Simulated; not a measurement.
# LuPb2, a composed functional: a self-consistent calculation at fixed positions

Program: an electronic-structure code (development build), plane waves with its own PAW datasets. The cell is strained, with displaced atoms. It was generated, and needn't be a real material.

## Input

Lengths are in Å, energies in eV and positions fractional. Keys for the starting density, mixing and convergence are left out.

```yaml
crystal:
  lattice:
    - [0.008, 3.650464, -0.028808]
    - [3.530711, 0.008, -0.007899]
    - [1.783336, 1.880224, -6.583799]
  atoms:
    - { symbol: Lu, position: [0.003234, 0.935369, 0.008601] }
    - { symbol: Pb, position: [0.345017, 0.328336, 0.383459] }
    - { symbol: Pb, position: [0.657938, 0.592666, 0.673483] }
kpoints:
  mp_grid: { grid: [5, 5, 3], shift: [0.5, 0.0, 0.5] }
magnetization:
  spin_polarized: false
scf:
  occupations: { method: gaussian, width: 0.0184 }
  lower_state_search: "off"
hamiltonian:
  pseudopotentials: { kind: paw }
  xc: { exchange: { pbe: 0.35, rpbe: 0.65 }, correlation: pbesol }
basis:
  ecutwfc: 420
```

## Result

- Free energy: -38619.5670 eV per cell, -12873.1890 eV per atom (its zero depends on the PAW datasets)
- Energy extrapolated to zero smearing: -38619.5664 eV per cell
- Valence electrons: 53
- k-points at the start of the run: 38
- Spin: not polarised

Electrons near each atom are the smooth valence density's integral over a sphere (radii in Å: Lu 1.40, Pb 1.40). The spheres may overlap, only waves up to 11 Å⁻¹ are summed, and the values aren't ionic charges.

| Atom | Electrons |
|---|---|
| Lu 1 | 22.77 |
| Pb 2 | 12.09 |
| Pb 3 | 12.13 |

Long-wave Fourier components of the smooth valence density, as its integral over the cell times exp(-iG·r), in electrons:

| h k l | d, Å | Re | Im |
|---|---|---|---|
| 0 0 1 | 6.565 | 8.10 | 1.41 |
| 1 0 1 | 3.531 | 13.1 | -0.35 |
| 1 0 0 | 3.503 | 8.93 | -0.29 |
| 0 1 1 | 3.413 | 14.3 | 6.11 |
| 0 1 0 | 3.406 | 5.71 | 4.42 |
| 0 0 2 | 3.282 | 14.1 | -0.50 |
| 1 0 2 | 2.825 | 28.7 | -6.85 |
| 1 0 -1 | 2.782 | 29.9 | 2.85 |
| 0 1 2 | 2.754 | 27.5 | 3.47 |
| 0 1 -1 | 2.742 | 26.7 | 12.8 |
| 1 1 1 | 2.543 | 25.8 | 5.68 |
| 1 -1 0 | 2.532 | 25.6 | -9.41 |
| 1 1 2 | 2.383 | 4.25 | 5.19 |
| 1 -1 1 | 2.369 | 8.00 | -4.45 |

This state isn't known to be the ground state.
